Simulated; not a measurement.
# Cs2Br6Au2, r2SCAN: a self-consistent calculation at fixed positions

Program: an electronic-structure code (development build), plane waves with its own PAW datasets. The cell is a known structure type with other elements put in, then strained and with its atoms displaced. It was generated, and needn't be a real material.

## Input

Lengths are in Å, energies in eV and positions fractional. Keys for the starting density, mixing and convergence are left out.

```yaml
crystal:
  lattice:
    - [-3.590713, 3.703143, 5.109248]
    - [3.71769, -3.566971, 5.102655]
    - [3.609024, 3.585281, -5.011604]
  atoms:
    - { symbol: Cs, position: [0.759313, 0.221988, 0.510007] }
    - { symbol: Cs, position: [0.24981, 0.770532, 0.51639] }
    - { symbol: Br, position: [0.240869, 0.252776, 0.504082] }
    - { symbol: Br, position: [0.233449, 0.729168, 0.982238] }
    - { symbol: Br, position: [0.755065, 0.734543, 0.517785] }
    - { symbol: Br, position: [0.749966, 0.245817, 0.976295] }
    - { symbol: Au, position: [0.498292, 0.487303, 0.991482] }
    - { symbol: Br, position: [0.166313, 0.207957, 0.985468] }
    - { symbol: Br, position: [0.775346, 0.778563, 0.992354] }
    - { symbol: Au, position: [0.992588, 0.99185, 0.972268] }
kpoints:
  mp_grid: { grid: [3, 3, 4], shift: [0.5, 0.5, 0.0] }
magnetization:
  spin_polarized: false
scf:
  occupations: { method: fermi_dirac, width: 0.0509 }
  lower_state_search: "off"
hamiltonian:
  pseudopotentials: { kind: paw }
  xc: r2scan
basis:
  ecutwfc: 500
```

## Result

- Free energy: -54460.3359 eV per cell, -5446.0336 eV per atom (its zero depends on the PAW datasets)
- Energy extrapolated to zero smearing: -54460.3315 eV per cell
- Valence electrons: 98
- k-points at the start of the run: 19
- Spin: not polarised

Electrons near each atom are the smooth valence density's integral over a sphere (radii in Å: Cs 1.40, Br 1.40, Au 1.40). The spheres may overlap, only waves up to 11 Å⁻¹ are summed, and the values aren't ionic charges.

| Atom | Electrons |
|---|---|
| Cs 1 | 6.71 |
| Cs 2 | 6.70 |
| Br 3 | 6.18 |
| Br 4 | 6.19 |
| Br 5 | 6.27 |
| Br 6 | 6.24 |
| Au 7 | 17.81 |
| Br 8 | 7.26 |
| Br 9 | 6.35 |
| Au 10 | 18.81 |

Long-wave Fourier components of the smooth valence density, as its integral over the cell times exp(-iG·r), in electrons:

| h k l | d, Å | Re | Im |
|---|---|---|---|
| 0 1 0 | 6.022 | 3.18 | -0.40 |
| 1 0 0 | 6.006 | 5.09 | 1.30 |
| 1 0 -1 | 5.883 | 3.40 | -1.06 |
| 0 1 -1 | 5.857 | 0.62 | -2.47 |
| 0 0 1 | 5.178 | 29.9 | 7.37 |
| 1 -1 0 | 5.154 | 30.1 | 0.88 |
| 1 1 -1 | 5.103 | 31.5 | -1.64 |
| 1 1 0 | 3.703 | 28.8 | 1.61 |
| 1 -1 -1 | 3.663 | 27.1 | -2.37 |
| 1 -1 1 | 3.643 | 27.0 | 2.45 |
| 2 0 -1 | 3.629 | 29.1 | -2.17 |
| 0 2 -1 | 3.624 | 27.3 | 2.29 |
| 1 1 -2 | 3.570 | 27.4 | -5.14 |
| 0 1 1 | 3.153 | 0.05 | 1.27 |

This state isn't known to be the ground state.
